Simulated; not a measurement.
# Ba2YCu3O7, PBE +U: a self-consistent calculation at fixed positions

Program: an electronic-structure code (development build), plane waves with its own PAW datasets. The cell is strained, with displaced atoms. It was generated, and needn't be a real material.

## Input

Lengths are in Å, energies in eV and positions fractional. Keys for the starting density, mixing and convergence are left out.

```yaml
crystal:
  lattice:
    - [3.813524, 0.016613, -0.02261]
    - [0.016893, 3.799964, -0.012539]
    - [-0.069097, -0.037682, 12.032987]
  atoms:
    - { symbol: Ba, position: [0.509294, 0.485014, 0.184945] }
    - { symbol: Ba, position: [0.492537, 0.546341, 0.81725] }
    - { symbol: "Y", position: [0.506197, 0.511892, 0.494718] }
    - { symbol: Cu, position: [0.988937, 0.966837, 0.004011], spin: 1.0 }
    - { symbol: Cu, position: [0.000517, 0.966622, 0.346211], spin: 1.0 }
    - { symbol: Cu, position: [0.045604, 0.978862, 0.649851], spin: 1.0 }
    - { symbol: O, position: [0.045176, 0.967378, 0.151883] }
    - { symbol: O, position: [0.001942, 0.992125, 0.851923] }
    - { symbol: O, position: [0.493003, 0.999224, 0.388935] }
    - { symbol: O, position: [0.491827, 0.004539, 0.611621] }
    - { symbol: O, position: [0.044248, 0.491667, 0.376654] }
    - { symbol: O, position: [0.007684, 0.503912, 0.612055] }
    - { symbol: O, position: [0.991036, 0.508499, 0.996306] }
kpoints:
  mp_grid: { grid: [5, 5, 2], shift: [0.0, 0.5, 0.0] }
magnetization:
  spin_polarized: true
scf:
  occupations: { method: fermi_dirac }
hamiltonian:
  pseudopotentials: { kind: paw }
  xc: pbe
  hubbard:
    projectors: all-electron-ortho-atomic
    sites: [{ species: Cu, l: d, u_eff: 1.57 }]
basis:
  ecutwfc: 420
```

## Result

- Free energy: -39599.1121 eV per cell, -3046.0855 eV per atom (its zero depends on the PAW datasets)
- Energy extrapolated to zero smearing: -39599.0413 eV per cell
- Valence electrons: 130
- k-points at the start of the run: 26
- Spin: collinear, with every site's spin moment under 0.01 μB

Electrons near each atom are the smooth valence density's integral over a sphere (radii in Å: Ba 1.40, Y 1.40, Cu 1.40, O 0.95). The spheres may overlap, only waves up to 11 Å⁻¹ are summed, and the values aren't ionic charges.

| Atom | Electrons |
|---|---|
| Ba 1 | 7.41 |
| Ba 2 | 7.43 |
| Y 3 | 9.07 |
| Cu 4 | 19.85 |
| Cu 5 | 19.17 |
| Cu 6 | 19.32 |
| O 7 | 5.67 |
| O 8 | 5.64 |
| O 9 | 5.69 |
| O 10 | 5.71 |
| O 11 | 5.71 |
| O 12 | 5.67 |
| O 13 | 5.66 |

Long-wave Fourier components of the smooth valence density, as its integral over the cell times exp(-iG·r), in electrons:

| h k l | d, Å | Re | Im |
|---|---|---|---|
| 0 0 1 | 12.032 | -10.7 | -1.36 |
| 0 0 2 | 6.016 | 9.78 | -0.01 |
| 0 0 3 | 4.011 | 36.5 | 0.81 |
| 1 0 0 | 3.813 | 45.1 | -6.45 |
| 0 1 0 | 3.800 | 35.1 | 11.4 |
| 1 0 -1 | 3.647 | 9.61 | 5.28 |
| 0 1 -1 | 3.630 | 0.75 | 1.12 |
| 1 0 1 | 3.623 | 13.8 | 3.58 |
| 0 1 1 | 3.617 | 0.64 | 1.34 |
| 1 0 -2 | 3.238 | 9.57 | 3.60 |
| 0 1 -2 | 3.222 | -1.48 | 2.76 |
| 1 0 2 | 3.204 | 1.90 | 2.62 |
| 0 1 2 | 3.204 | -3.73 | -0.45 |
| 0 0 4 | 3.008 | -23.8 | -2.29 |

This state isn't known to be the ground state.
